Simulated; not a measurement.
# Ni5Zr, a composed functional: a self-consistent calculation at fixed positions

Program: an electronic-structure code (development build), plane waves with its own PAW datasets. The cell is strained, with displaced atoms. It was generated, and needn't be a real material.

## Input

Lengths are in Å, energies in eV and positions fractional. Keys for the starting density, mixing and convergence are left out.

```yaml
crystal:
  lattice:
    - [0.023271, 3.389026, 3.352844]
    - [3.447496, 0.000817, 3.375298]
    - [3.445408, 3.409391, 0.002905]
  atoms:
    - { symbol: Ni, position: [0.292045, 0.230578, 0.225448] }
    - { symbol: Zr, position: [0.945373, 0.015977, 0.015108] }
    - { symbol: Ni, position: [0.593097, 0.625145, 0.69994] }
    - { symbol: Ni, position: [0.083058, 0.664573, 0.664744] }
    - { symbol: Ni, position: [0.676026, 0.631381, 0.086001] }
    - { symbol: Ni, position: [0.621889, 0.138515, 0.595784] }
kpoints:
  mp_grid: { grid: [5, 5, 5], shift: [0.5, 0.0, 0.0] }
magnetization:
  spin_polarized: false
scf:
  occupations: { method: fermi_dirac, width: 0.0575 }
  lower_state_search: "off"
hamiltonian:
  pseudopotentials: { kind: paw }
  xc:
    exchange: { pbe: { weight: 1.0, kappa: 0.985, mu: 0.1781 } }
    correlation: pbesol
basis:
  ecutwfc: 420
```

## Result

- Free energy: -33313.0883 eV per cell, -5552.1814 eV per atom (its zero depends on the PAW datasets)
- Energy extrapolated to zero smearing: -33313.0410 eV per cell
- Valence electrons: 102
- k-points at the start of the run: 63
- Spin: not polarised

Electrons near each atom are the smooth valence density's integral over a sphere (radii in Å: Ni 1.38, Zr 1.40). The spheres may overlap, only waves up to 11 Å⁻¹ are summed, and the values aren't ionic charges.

| Atom | Electrons |
|---|---|
| Ni 1 | 17.54 |
| Zr 2 | 10.18 |
| Ni 3 | 18.12 |
| Ni 4 | 18.26 |
| Ni 5 | 18.43 |
| Ni 6 | 17.96 |

Long-wave Fourier components of the smooth valence density, as its integral over the cell times exp(-iG·r), in electrons:

| h k l | d, Å | Re | Im |
|---|---|---|---|
| 1 1 1 | 3.934 | -13.5 | -5.47 |
| 0 1 0 | 3.933 | -9.45 | 7.46 |
| 0 0 1 | 3.930 | -1.91 | 12.5 |
| 1 0 0 | 3.899 | -13.9 | 12.8 |
| 0 1 1 | 3.435 | -25.1 | -2.32 |
| 1 0 1 | 3.399 | -7.86 | 4.04 |
| 1 1 0 | 3.362 | -9.24 | 4.86 |
| 1 1 2 | 2.423 | 17.6 | 6.80 |
| 1 2 1 | 2.412 | 15.2 | -2.82 |
| 1 -1 0 | 2.408 | 15.9 | -10.7 |
| 0 1 -1 | 2.397 | 16.0 | 11.6 |
| 1 0 -1 | 2.394 | 15.5 | 2.96 |
| 2 1 1 | 2.383 | 14.1 | -3.88 |
| 1 2 2 | 2.072 | 23.6 | -23.1 |

This state isn't known to be the ground state.
